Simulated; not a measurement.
# O8Na4Mn4, PBE +U: a self-consistent calculation at fixed positions

Program: an electronic-structure code (development build), plane waves with its own PAW datasets. The cell is strained, with displaced atoms. It was generated, and needn't be a real material.

## Input

Lengths are in Å, energies in eV and positions fractional. Keys for the starting density, mixing and convergence are left out.

```yaml
crystal:
  lattice:
    - [0.312274, 1.182938, 5.142727]
    - [5.79479, -2.86773, -0.155369]
    - [-0.062029, 5.613355, -0.230536]
  atoms:
    - { symbol: O, position: [0.784356, 0.373396, 0.280916] }
    - { symbol: O, position: [0.788471, 0.868892, 0.254266] }
    - { symbol: O, position: [0.792006, 0.354111, 0.754156] }
    - { symbol: O, position: [0.774554, 0.827045, 0.698956] }
    - { symbol: O, position: [0.237563, 0.138923, 0.240875] }
    - { symbol: O, position: [0.18411, 0.617544, 0.276985] }
    - { symbol: O, position: [0.173266, 0.104548, 0.775634] }
    - { symbol: O, position: [0.169074, 0.618837, 0.768637] }
    - { symbol: Na, position: [0.514827, 0.254886, 0.529536] }
    - { symbol: Na, position: [0.51477, 0.740723, 0.471823] }
    - { symbol: Na, position: [0.500127, 0.255298, 0.00547] }
    - { symbol: Na, position: [0.533885, 0.752932, 0.008222] }
    - { symbol: Mn, position: [0.985844, 0.990314, 0.942594] }
    - { symbol: Mn, position: [0.009537, 0.46612, 0.990364] }
    - { symbol: Mn, position: [0.000972, 0.002101, 0.508353] }
    - { symbol: Mn, position: [0.990778, 0.474895, 0.514889] }
kpoints:
  mp_grid: { grid: [4, 3, 4], shift: [0.0, 0.5, 0.5] }
magnetization:
  spin_polarized: true
scf:
  occupations: { method: fermi_dirac, width: 0.0902 }
hamiltonian:
  pseudopotentials: { kind: paw }
  xc: pbe
  hubbard:
    projectors: all-electron-ortho-atomic
    sites: [{ species: Mn, l: d, u_eff: 3.64 }]
basis:
  ecutwfc: 420
```

## Result

- Free energy: -26075.6831 eV per cell, -1629.7302 eV per atom (its zero depends on the PAW datasets)
- Energy extrapolated to zero smearing: -26075.6829 eV per cell
- Valence electrons: 144
- k-points at the start of the run: 24
- Spin: collinear
- Total spin moment of the cell: about 0.0 μB

Electrons near each atom are the smooth valence density's integral over a sphere (radii in Å: O 0.95, Na 1.40, Mn 1.40). The spheres may overlap, only waves up to 11 Å⁻¹ are summed, and the values aren't ionic charges. The spin moments are the program's own, from other spheres that don't overlap.

| Atom | Electrons | Spin moment, μB |
|---|---|---|
| O 1 | 5.79 | -0.01 |
| O 2 | 5.73 | -0.02 |
| O 3 | 5.84 | 0.02 |
| O 4 | 5.77 | -0.02 |
| O 5 | 5.62 | 0.05 |
| O 6 | 5.73 | 0.01 |
| O 7 | 6.03 | -0.05 |
| O 8 | 5.80 | 0.00 |
| Na 9 | 8.81 | 0.00 |
| Na 10 | 8.97 | 0.00 |
| Na 11 | 8.78 | 0.00 |
| Na 12 | 8.75 | 0.00 |
| Mn 13 | 15.73 | -2.79 |
| Mn 14 | 15.30 | -3.08 |
| Mn 15 | 15.29 | 3.06 |
| Mn 16 | 15.90 | 2.96 |

Long-wave Fourier components of the smooth valence density, as the integral over the cell of the density times exp(-iG·r), in electrons:

| h k l | d, Å | Re | Im |
|---|---|---|---|
| 0 1 0 | 5.769 | -1.55 | -3.69 |
| 1 0 0 | 5.196 | 32.7 | 5.51 |
| 0 1 -1 | 5.024 | -1.18 | -4.87 |
| 0 0 1 | 4.939 | -2.45 | 6.01 |
| 1 -1 1 | 3.942 | 2.95 | 3.69 |
| 1 0 1 | 3.929 | -2.02 | 5.81 |
| 1 1 0 | 3.890 | -3.26 | -2.37 |
| 1 -1 0 | 3.833 | 2.24 | 2.54 |
| 1 1 -1 | 3.353 | -2.01 | -3.47 |
| 1 0 -1 | 3.309 | 0.04 | -11.9 |
| 0 2 -1 | 3.189 | -0.22 | -4.22 |
| 0 1 1 | 3.124 | 2.39 | 1.10 |
| 0 2 0 | 2.884 | 9.29 | 7.85 |
| 1 -2 1 | 2.839 | 0.37 | 2.87 |

This state isn't known to be the ground state.
